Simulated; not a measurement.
# Cu2Ag2S2, HSE06: a self-consistent calculation at fixed positions

Program: an electronic-structure code (development build), plane waves with its own PAW datasets. The cell is strained, with displaced atoms. It was generated, and needn't be a real material.

## Input

Lengths are in Å, energies in eV and positions fractional. Keys for the starting density, mixing and convergence are left out.

```yaml
crystal:
  lattice:
    - [2.157349, 3.427583, 0.005622]
    - [1.986779, -3.322952, 0.002368]
    - [-0.015683, -0.003917, -8.202623]
  atoms:
    - { symbol: Cu, position: [0.43918, 0.582636, 0.733945], spin: 1.0 }
    - { symbol: Cu, position: [0.613246, 0.461241, 0.266796], spin: 1.0 }
    - { symbol: Ag, position: [0.025171, 0.050822, 0.496742] }
    - { symbol: Ag, position: [0.993793, 0.971531, 0.988433] }
    - { symbol: S, position: [0.7564, 0.168436, 0.755032] }
    - { symbol: S, position: [0.246698, 0.84663, 0.261149] }
kpoints:
  mp_grid: { grid: [3, 3, 1], shift: [0, 0, 0] }
magnetization:
  spin_polarized: true
scf:
  occupations: { method: fermi_dirac }
hamiltonian:
  pseudopotentials: { kind: paw }
  xc: hse06
basis:
  ecutwfc: 420
```

## Result

The hybrid ran on the mesh above. Its free energy and density were then corrected to a 5×5×3 mesh, by adding the change that a PBE run showed between the two meshes.

- Free energy: -30241.9472 eV per cell, -5040.3245 eV per atom (its zero depends on the PAW datasets)
- Valence electrons: 88
- k-points at the start of the run: 5
- Spin: collinear, with every site's spin moment under 0.01 μB

Electrons near each atom are the smooth valence density's integral over a sphere (radii in Å: Cu 1.40, Ag 1.40, S 1.32). The spheres may overlap, only waves up to 11 Å⁻¹ are summed, and the values aren't ionic charges.

| Atom | Electrons |
|---|---|
| Cu 1 | 18.73 |
| Cu 2 | 18.64 |
| Ag 3 | 18.05 |
| Ag 4 | 17.99 |
| S 5 | 5.59 |
| S 6 | 5.49 |

Long-wave Fourier components of the smooth valence density, as the integral over the cell of the density times exp(-iG·r), in electrons:

| h k l | d, Å | Re | Im |
|---|---|---|---|
| 0 0 1 | 8.203 | -4.01 | 0.94 |
| 0 0 2 | 4.101 | -9.74 | 3.74 |
| 1 0 0 | 3.611 | 1.95 | 2.73 |
| 0 1 0 | 3.451 | 1.81 | 1.91 |
| 1 -1 0 | 3.372 | 40.1 | -0.39 |
| 1 0 -1 | 3.309 | -6.55 | 4.32 |
| 1 0 1 | 3.300 | 12.1 | 0.67 |
| 0 1 -1 | 3.184 | 9.64 | 3.85 |
| 0 1 1 | 3.178 | -3.24 | 7.84 |
| 1 -1 -1 | 3.120 | 24.8 | -4.80 |
| 1 -1 1 | 3.118 | -28.3 | -2.42 |
| 0 0 3 | 2.734 | 8.53 | 1.74 |
| 1 0 -2 | 2.715 | 48.8 | -7.79 |
| 1 0 2 | 2.705 | 43.1 | -2.66 |

This state isn't known to be the ground state.
